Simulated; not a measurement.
# Ca2MgO6B2, r2SCAN: a self-consistent calculation at fixed positions

Program: an electronic-structure code (development build), plane waves with its own PAW datasets. The cell is disordered. It was generated, and needn't be a real material.

## Input

Lengths are in Å, energies in eV and positions fractional. Keys for the starting density, mixing and convergence are left out.

```yaml
crystal:
  lattice:
    - [6.132772, 0.51064, -0.297802]
    - [1.397142, 4.630833, 0.777783]
    - [0.139178, -0.31537, 4.195437]
  atoms:
    - { symbol: Ca, position: [0.97249, 0.984412, 0.172445] }
    - { symbol: Ca, position: [0.460142, 0.846655, 0.246623] }
    - { symbol: Mg, position: [0.774997, 0.753311, 0.747242] }
    - { symbol: O, position: [0.675368, 0.432503, 0.037394] }
    - { symbol: O, position: [0.666855, 0.337277, 0.685294] }
    - { symbol: O, position: [0.090886, 0.401997, 0.931543] }
    - { symbol: O, position: [0.618705, 0.17743, 0.396641] }
    - { symbol: O, position: [0.417602, 0.397299, 0.121737] }
    - { symbol: O, position: [0.254322, 0.965267, 0.732037] }
    - { symbol: B, position: [0.867481, 0.479017, 0.344277] }
    - { symbol: B, position: [0.415401, 0.214281, 0.767935] }
kpoints:
  mp_grid: { grid: [3, 4, 4], shift: [0.5, 0.0, 0.5] }
magnetization:
  spin_polarized: false
scf:
  occupations: { method: fermi_dirac }
  lower_state_search: "off"
hamiltonian:
  pseudopotentials: { kind: paw }
  xc: r2scan
total_charge: 1
basis:
  ecutwfc: 500
```

## Result

- Free energy: -9285.4491 eV per cell, -844.1317 eV per atom (its zero depends on the PAW datasets)
- Energy extrapolated to zero smearing: -9285.3721 eV per cell
- Valence electrons: 71
- k-points at the start of the run: 24
- Spin: not polarised

Electrons near each atom are the smooth valence density's integral over a sphere (radii in Å: Ca 1.40, Mg 1.40, O 0.95, B 1.15). The spheres may overlap, only waves up to 11 Å⁻¹ are summed, and the values aren't ionic charges.

| Atom | Electrons |
|---|---|
| Ca 1 | 8.57 |
| Ca 2 | 8.74 |
| Mg 3 | 9.28 |
| O 4 | 5.74 |
| O 5 | 5.63 |
| O 6 | 5.46 |
| O 7 | 5.70 |
| O 8 | 5.51 |
| O 9 | 5.53 |
| B 10 | 2.40 |
| B 11 | 2.39 |

Long-wave Fourier components of the smooth valence density, as its integral over the cell times exp(-iG·r), in electrons:

| h k l | d, Å | Re | Im |
|---|---|---|---|
| 1 0 0 | 5.751 | -8.34 | 10.6 |
| 0 1 0 | 4.552 | 1.64 | -3.30 |
| 1 1 0 | 4.423 | 2.17 | -2.97 |
| 0 0 1 | 4.182 | 9.20 | -0.85 |
| 1 0 -1 | 3.483 | 7.11 | -8.57 |
| 1 0 1 | 3.290 | 1.47 | 0.63 |
| 0 1 1 | 3.267 | -9.54 | -5.50 |
| 1 1 1 | 3.138 | 3.29 | -11.4 |
| 1 -1 0 | 3.073 | 3.20 | -9.19 |
| 2 1 0 | 2.956 | -8.01 | 2.62 |
| 1 1 -1 | 2.948 | -1.72 | 7.94 |
| 0 1 -1 | 2.921 | -5.21 | 2.43 |
| 2 0 0 | 2.875 | -1.11 | -2.62 |
| 1 -1 -1 | 2.614 | -0.32 | 0.00 |

This state isn't known to be the ground state.
